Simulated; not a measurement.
# O6SmBa2Re, PBE: a self-consistent calculation at fixed positions

Program: an electronic-structure code (development build), plane waves with its own PAW datasets. The cell is a known structure type with other elements put in, at an estimated volume. It was generated, and needn't be a real material.

## Input

Lengths are in Å, energies in eV and positions fractional. Keys for the starting density, mixing and convergence are left out.

```yaml
crystal:
  lattice:
    - [0.0, 4.22949947, 4.22949947]
    - [4.22949947, 0.0, 4.22949947]
    - [4.22949947, 4.22949947, 0.0]
  atoms:
    - { symbol: O, position: [0.75, 0.25, 0.25] }
    - { symbol: O, position: [0.25, 0.75, 0.25] }
    - { symbol: O, position: [0.25, 0.75, 0.75] }
    - { symbol: O, position: [0.75, 0.25, 0.75] }
    - { symbol: O, position: [0.25, 0.25, 0.75] }
    - { symbol: O, position: [0.75, 0.75, 0.25] }
    - { symbol: Sm, position: [0.5, 0.5, 0.5] }
    - { symbol: Ba, position: [0.25, 0.25, 0.25] }
    - { symbol: Ba, position: [0.75, 0.75, 0.75] }
    - { symbol: Re, position: [0.0, 0.0, 0.0] }
kpoints:
  mp_grid: { grid: [4, 4, 4], shift: [0.0, 0.0, 0.0] }
magnetization:
  spin_polarized: true
scf:
  occupations: { method: fermi_dirac }
hamiltonian:
  pseudopotentials: { kind: paw }
  xc: pbe
total_charge: 1
basis:
  ecutwfc: 420
```

## Result

- Free energy: -34436.2369 eV per cell, -3443.6237 eV per atom (its zero depends on the PAW datasets)
- Energy extrapolated to zero smearing: -34436.1191 eV per cell
- Valence electrons: 86
- k-points at the start of the run: 8
- Spin: collinear
- Total spin moment of the cell: about 5.9 μB

Electrons near each atom are the smooth valence density's integral over a sphere (radii in Å: O 0.95, Sm 1.40, Ba 1.40, Re 1.40). The spheres may overlap, only waves up to 11 Å⁻¹ are summed, and the values aren't ionic charges. The spin moments are the program's own, from other spheres that don't overlap.

| Atom | Electrons | Spin moment, μB |
|---|---|---|
| O 1 | 5.63 | -0.03 |
| O 2 | 5.63 | -0.03 |
| O 3 | 5.63 | -0.03 |
| O 4 | 5.63 | -0.03 |
| O 5 | 5.63 | -0.03 |
| O 6 | 5.63 | -0.03 |
| Sm 7 | 14.33 | 4.50 |
| Ba 8 | 7.31 | 0.01 |
| Ba 9 | 7.31 | 0.01 |
| Re 10 | 13.34 | 0.80 |

Long-wave Fourier components of the smooth valence density, as its integral over the cell times exp(-iG·r), in electrons:

| h k l | d, Å | Re | Im |
|---|---|---|---|
| 0 0 1 | 4.884 | -0.82 | 0.00 |
| 0 1 0 | 4.884 | -0.82 | 0.00 |
| 1 0 0 | 4.884 | -0.82 | 0.00 |
| 1 1 1 | 4.884 | -0.82 | 0.00 |
| 0 1 1 | 4.229 | 21.2 | 0.00 |
| 1 0 1 | 4.229 | 21.2 | 0.00 |
| 1 1 0 | 4.229 | 21.2 | 0.00 |
| 0 1 -1 | 2.991 | 14.4 | 0.00 |
| 1 0 -1 | 2.991 | 14.4 | 0.00 |
| 1 1 2 | 2.991 | 14.4 | 0.00 |
| 1 2 1 | 2.991 | 14.4 | 0.00 |
| 1 -1 0 | 2.991 | 14.4 | 0.00 |
| 2 1 1 | 2.991 | 14.4 | 0.00 |
| 0 1 2 | 2.550 | -0.63 | 0.00 |

This state isn't known to be the ground state. An open f shell has many self-consistent states, and a run often ends in a higher one.
